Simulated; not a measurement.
# Ba2CeTeO6, r2SCAN: a self-consistent calculation at fixed positions

Program: an electronic-structure code (development build), plane waves with its own PAW datasets. The cell is a known structure type with other elements put in, then strained and with its atoms displaced. It was generated, and needn't be a real material.

## Input

Lengths are in Å, energies in eV and positions fractional. Keys for the starting density, mixing and convergence are left out.

```yaml
crystal:
  lattice:
    - [0.000633, 4.303647, 4.287489]
    - [4.243298, 0.13981, 4.148312]
    - [4.3311, 4.252272, 0.052008]
  atoms:
    - { symbol: Ba, position: [0.231901, 0.266946, 0.273929] }
    - { symbol: Ba, position: [0.758563, 0.744978, 0.76266] }
    - { symbol: Ce, position: [0.01355, 0.001111, 0.983557] }
    - { symbol: Te, position: [0.503652, 0.519449, 0.487296] }
    - { symbol: O, position: [0.744052, 0.262438, 0.282525] }
    - { symbol: O, position: [0.304003, 0.736748, 0.260513] }
    - { symbol: O, position: [0.274821, 0.723562, 0.724787] }
    - { symbol: O, position: [0.741441, 0.252539, 0.73177] }
    - { symbol: O, position: [0.259232, 0.273025, 0.731552] }
    - { symbol: O, position: [0.723033, 0.74726, 0.246582] }
kpoints:
  mp_grid: { grid: [4, 4, 4], shift: [0.5, 0.0, 0.0] }
magnetization:
  spin_polarized: false
scf:
  occupations: { method: fermi_dirac, width: 0.0245 }
  lower_state_search: standard
hamiltonian:
  pseudopotentials: { kind: paw }
  xc: r2scan
basis:
  ecutwfc: 500
```

## Result

- Free energy: -28932.9117 eV per cell, -2893.2912 eV per atom (its zero depends on the PAW datasets)
- Energy extrapolated to zero smearing: -28932.9052 eV per cell
- Valence electrons: 84
- k-points at the start of the run: 32
- Spin: not polarised

Electrons near each atom are the smooth valence density's integral over a sphere (radii in Å: Ba 1.40, Ce 1.40, Te 1.40, O 0.95). The spheres may overlap, only waves up to 11 Å⁻¹ are summed, and the values aren't ionic charges.

| Atom | Electrons |
|---|---|
| Ba 1 | 7.36 |
| Ba 2 | 7.36 |
| Ce 3 | 9.66 |
| Te 4 | 15.54 |
| O 5 | 5.76 |
| O 6 | 5.89 |
| O 7 | 5.83 |
| O 8 | 5.77 |
| O 9 | 5.77 |
| O 10 | 5.84 |

Long-wave Fourier components of the smooth valence density, as its integral over the cell times exp(-iG·r), in electrons:

| h k l | d, Å | Re | Im |
|---|---|---|---|
| 1 1 1 | 4.957 | -10.6 | 1.05 |
| 1 0 0 | 4.956 | -7.78 | -0.01 |
| 0 0 1 | 4.872 | -8.31 | -0.07 |
| 0 1 0 | 4.740 | -7.87 | 1.33 |
| 0 1 1 | 4.285 | 19.0 | 2.38 |
| 1 0 1 | 4.204 | 18.7 | 3.35 |
| 1 1 0 | 4.188 | 18.2 | -3.44 |
| 2 1 1 | 3.037 | 13.0 | -1.87 |
| 1 1 2 | 3.034 | 12.6 | 1.27 |
| 1 0 -1 | 3.028 | 11.8 | -1.93 |
| 1 -1 0 | 2.969 | 11.7 | 4.51 |
| 1 2 1 | 2.964 | 11.5 | -3.19 |
| 0 1 -1 | 2.901 | 10.8 | -0.04 |
| 0 1 2 | 2.594 | -1.29 | 0.10 |

This state isn't known to be the ground state.
